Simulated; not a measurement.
# MnGa6Pr2, a composed functional +U: a self-consistent calculation at fixed positions

Program: an electronic-structure code (development build), plane waves with its own PAW datasets. The cell is a known structure type with other elements put in, at an estimated volume. It was generated, and needn't be a real material.

## Input

Lengths are in Å, energies in eV and positions fractional. Keys for the starting density, mixing and convergence are left out.

```yaml
crystal:
  lattice:
    - [0.0, 4.359727, 4.359727]
    - [4.359727, 0.0, 4.359727]
    - [4.359727, 4.359727, 0.0]
  symmetry: { detect: false, time_reversal: true }
  atoms:
    - { symbol: Mn, position: [0.5, 0.5, 0.5] }
    - { symbol: Ga, position: [0.7812, 0.2188, 0.2188] }
    - { symbol: Ga, position: [0.2188, 0.7812, 0.2188] }
    - { symbol: Ga, position: [0.2188, 0.7812, 0.7812] }
    - { symbol: Ga, position: [0.7812, 0.2188, 0.7812] }
    - { symbol: Ga, position: [0.2188, 0.2188, 0.7812] }
    - { symbol: Ga, position: [0.7812, 0.7812, 0.2188] }
    - { symbol: Pr, position: [0.25, 0.25, 0.25] }
    - { symbol: Pr, position: [0.75, 0.75, 0.75] }
kpoints:
  mp_grid: { grid: [4, 4, 4], shift: [0.0, 0.0, 0.0] }
magnetization:
  spin_polarized: false
scf:
  occupations: { method: tetrahedron }
hamiltonian:
  pseudopotentials: { kind: paw }
  xc:
    exchange: { pbe: { weight: 1.0, kappa: 1.245, mu: 0.2375 } }
    correlation: pbe
  hubbard:
    projectors: all-electron-ortho-atomic
    sites: [{ species: Ga, l: d, u_eff: 4.96 }]
basis:
  ecutwfc: 420
```

## Result

- Free energy: -40608.4343 eV per cell, -4512.0483 eV per atom (its zero depends on the PAW datasets)
- Valence electrons: 119
- k-points at the start of the run: 36
- Spin: not polarised

Electrons near each atom are the smooth valence density's integral over a sphere (radii in Å: Mn 1.40, Ga 1.40, Pr 1.40). The spheres may overlap, only waves up to 11 Å⁻¹ are summed, and the values aren't ionic charges.

| Atom | Electrons |
|---|---|
| Mn 1 | 14.70 |
| Ga 2 | 12.24 |
| Ga 3 | 12.24 |
| Ga 4 | 12.24 |
| Ga 5 | 12.24 |
| Ga 6 | 12.24 |
| Ga 7 | 12.24 |
| Pr 8 | 10.52 |
| Pr 9 | 10.52 |

Eigenvalues of the Hubbard occupation matrices (for one spin):

- Ga 2 3d: 1.00 1.00 1.00 1.00 1.00
- Ga 3 3d: 1.00 1.00 1.00 1.00 1.00
- Ga 4 3d: 1.00 1.00 1.00 1.00 1.00
- Ga 5 3d: 1.00 1.00 1.00 1.00 1.00
- Ga 6 3d: 1.00 1.00 1.00 1.00 1.00
- Ga 7 3d: 1.00 1.00 1.00 1.00 1.00

Long-wave Fourier components of the smooth valence density, as its integral over the cell times exp(-iG·r), in electrons:

| h k l | d, Å | Re | Im |
|---|---|---|---|
| 0 1 1 | 4.360 | 18.7 | 0.00 |
| 1 0 1 | 4.360 | 18.7 | 0.00 |
| 1 1 0 | 4.360 | 18.7 | 0.00 |
| 1 2 1 | 3.083 | 6.44 | 0.00 |
| 2 1 1 | 3.083 | 6.44 | 0.00 |
| 0 1 -1 | 3.083 | 6.44 | 0.00 |
| 1 0 -1 | 3.083 | 6.44 | 0.00 |
| 1 1 2 | 3.083 | 6.44 | 0.00 |
| 1 -1 0 | 3.083 | 6.44 | 0.00 |
| 0 1 2 | 2.629 | -12.3 | 0.00 |
| 0 2 1 | 2.629 | -12.3 | 0.00 |
| 1 0 2 | 2.629 | -12.3 | 0.00 |
| 1 1 -1 | 2.629 | -12.3 | 0.00 |
| 1 2 0 | 2.629 | -12.3 | 0.00 |

This state isn't known to be the ground state.
